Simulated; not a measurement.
# Li4Cu2O4, PBE: a self-consistent calculation at fixed positions

Program: an electronic-structure code (development build), plane waves with its own PAW datasets. The cell is strained, with displaced atoms. It was generated, and needn't be a real material.

## Input

Lengths are in Å, energies in eV and positions fractional. Keys for the starting density, mixing and convergence are left out.

```yaml
crystal:
  lattice:
    - [-0.087949, 5.788623, -0.000359]
    - [3.680648, -0.056186, 0.037569]
    - [1.770136, 1.419357, -4.751929]
  atoms:
    - { symbol: Li, position: [0.149535, 0.775771, 0.426049] }
    - { symbol: Li, position: [0.648186, 0.802863, 0.433391] }
    - { symbol: Li, position: [0.343073, 0.196842, 0.578811] }
    - { symbol: Li, position: [0.857145, 0.226012, 0.575714] }
    - { symbol: Cu, position: [0.025735, 0.513645, 0.007202] }
    - { symbol: Cu, position: [0.48405, 0.489873, 0.996231] }
    - { symbol: O, position: [0.165081, 0.340265, 0.265354] }
    - { symbol: O, position: [0.677416, 0.349643, 0.323721] }
    - { symbol: O, position: [0.321815, 0.607928, 0.754131] }
    - { symbol: O, position: [0.79323, 0.671889, 0.743608] }
kpoints:
  mp_grid: { grid: [3, 5, 4], shift: [0.5, 0.5, 0.5] }
magnetization:
  spin_polarized: false
scf:
  occupations: { method: fermi_dirac }
  lower_state_search: "off"
hamiltonian:
  pseudopotentials: { kind: paw }
  xc: pbe
basis:
  ecutwfc: 420
```

## Result

- Free energy: -16341.0014 eV per cell, -1634.1001 eV per atom (its zero depends on the PAW datasets)
- Energy extrapolated to zero smearing: -16340.9261 eV per cell
- Valence electrons: 74
- k-points at the start of the run: 30
- Spin: not polarised

Electrons near each atom are the smooth valence density's integral over a sphere (radii in Å: Li 1.40, Cu 1.40, O 0.95). The spheres may overlap, only waves up to 11 Å⁻¹ are summed, and the values aren't ionic charges.

| Atom | Electrons |
|---|---|
| Li 1 | 3.28 |
| Li 2 | 3.85 |
| Li 3 | 3.45 |
| Li 4 | 3.90 |
| Cu 5 | 19.54 |
| Cu 6 | 19.52 |
| O 7 | 5.79 |
| O 8 | 5.64 |
| O 9 | 5.78 |
| O 10 | 5.65 |

Long-wave Fourier components of the smooth valence density, as its integral over the cell times exp(-iG·r), in electrons:

| h k l | d, Å | Re | Im |
|---|---|---|---|
| 1 0 0 | 5.538 | -0.57 | -3.92 |
| 0 0 1 | 4.770 | 22.1 | 0.40 |
| 1 0 1 | 4.279 | -0.24 | -8.84 |
| 0 1 0 | 3.456 | -40.2 | -0.43 |
| 0 1 1 | 3.409 | -41.9 | 1.83 |
| 1 0 -1 | 3.186 | 1.01 | -3.36 |
| 1 -1 0 | 3.115 | 1.86 | 3.09 |
| 1 1 1 | 3.016 | -1.79 | 7.50 |
| 1 -1 -1 | 2.802 | 1.58 | -0.06 |
| 1 1 0 | 2.778 | -0.41 | 5.87 |
| 2 0 0 | 2.769 | 13.7 | -3.27 |
| 2 0 1 | 2.768 | 14.6 | -1.92 |
| 1 0 2 | 2.466 | -2.18 | -5.24 |
| 1 -1 1 | 2.449 | 0.24 | 5.44 |

This state isn't known to be the ground state.
